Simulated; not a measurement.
# CuMgSb, a composed functional: a self-consistent calculation at fixed positions

Program: an electronic-structure code (development build), plane waves with its own PAW datasets. The cell is a known structure type with other elements put in, at an estimated volume. It was generated, and needn't be a real material.

## Input

Lengths are in Å, energies in eV and positions fractional. Keys for the starting density, mixing and convergence are left out.

```yaml
crystal:
  lattice:
    - [0.0, 3.265097, 3.265097]
    - [3.265097, 0.0, 3.265097]
    - [3.265097, 3.265097, 0.0]
  atoms:
    - { symbol: Cu, position: [0.25, 0.25, 0.25], spin: 1.0 }
    - { symbol: Mg, position: [0.5, 0.5, 0.5] }
    - { symbol: Sb, position: [0.0, 0.0, 0.0] }
kpoints:
  mp_grid: { grid: [3, 3, 3], shift: [0, 0, 0] }
magnetization:
  spin_polarized: true
scf:
  occupations: { method: gaussian, width: 0.0695 }
hamiltonian:
  pseudopotentials: { kind: paw }
  xc:
    exchange: pbe
    correlation: pbe
    exx: { coeff: 0.484, omega: 0.331 }
basis:
  ecutwfc: 420
```

## Result

The hybrid ran on the mesh above. Its free energy and density were then corrected to a 5×5×5 mesh, by adding the change that a PBE run showed between the two meshes.

- Free energy: -15041.3196 eV per cell, -5013.7732 eV per atom (its zero depends on the PAW datasets)
- Valence electrons: 44
- k-points at the start of the run: 4
- Spin: collinear
- Total spin moment of the cell: about 0.1 μB

Electrons near each atom are the smooth valence density's integral over a sphere (radii in Å: Cu 1.40, Mg 1.40, Sb 1.40). The spheres may overlap, only waves up to 11 Å⁻¹ are summed, and the values aren't ionic charges. The spin moments are the program's own, from other spheres that don't overlap.

| Atom | Electrons | Spin moment, μB |
|---|---|---|
| Cu 1 | 18.35 | 0.03 |
| Mg 2 | 8.70 | 0.08 |
| Sb 3 | 13.08 | 0.00 |

Long-wave Fourier components of the smooth valence density, as its integral over the cell times exp(-iG·r), in electrons:

| h k l | d, Å | Re | Im |
|---|---|---|---|
| 0 0 1 | 3.770 | 2.81 | -16.0 |
| 0 1 0 | 3.770 | 2.81 | -16.0 |
| 1 0 0 | 3.770 | 2.81 | -16.0 |
| 1 1 1 | 3.770 | 2.81 | 16.0 |
| 0 1 1 | 3.265 | 1.56 | 0.00 |
| 1 0 1 | 3.265 | 1.56 | 0.00 |
| 1 1 0 | 3.265 | 1.56 | 0.00 |
| 0 1 -1 | 2.309 | 25.8 | 0.00 |
| 1 0 -1 | 2.309 | 25.8 | 0.00 |
| 1 1 2 | 2.309 | 25.8 | 0.00 |
| 1 -1 0 | 2.309 | 25.8 | 0.00 |
| 1 2 1 | 2.309 | 25.8 | 0.00 |
| 2 1 1 | 2.309 | 25.8 | 0.00 |
| 0 1 2 | 1.969 | -0.01 | 11.3 |

This state isn't known to be the ground state.
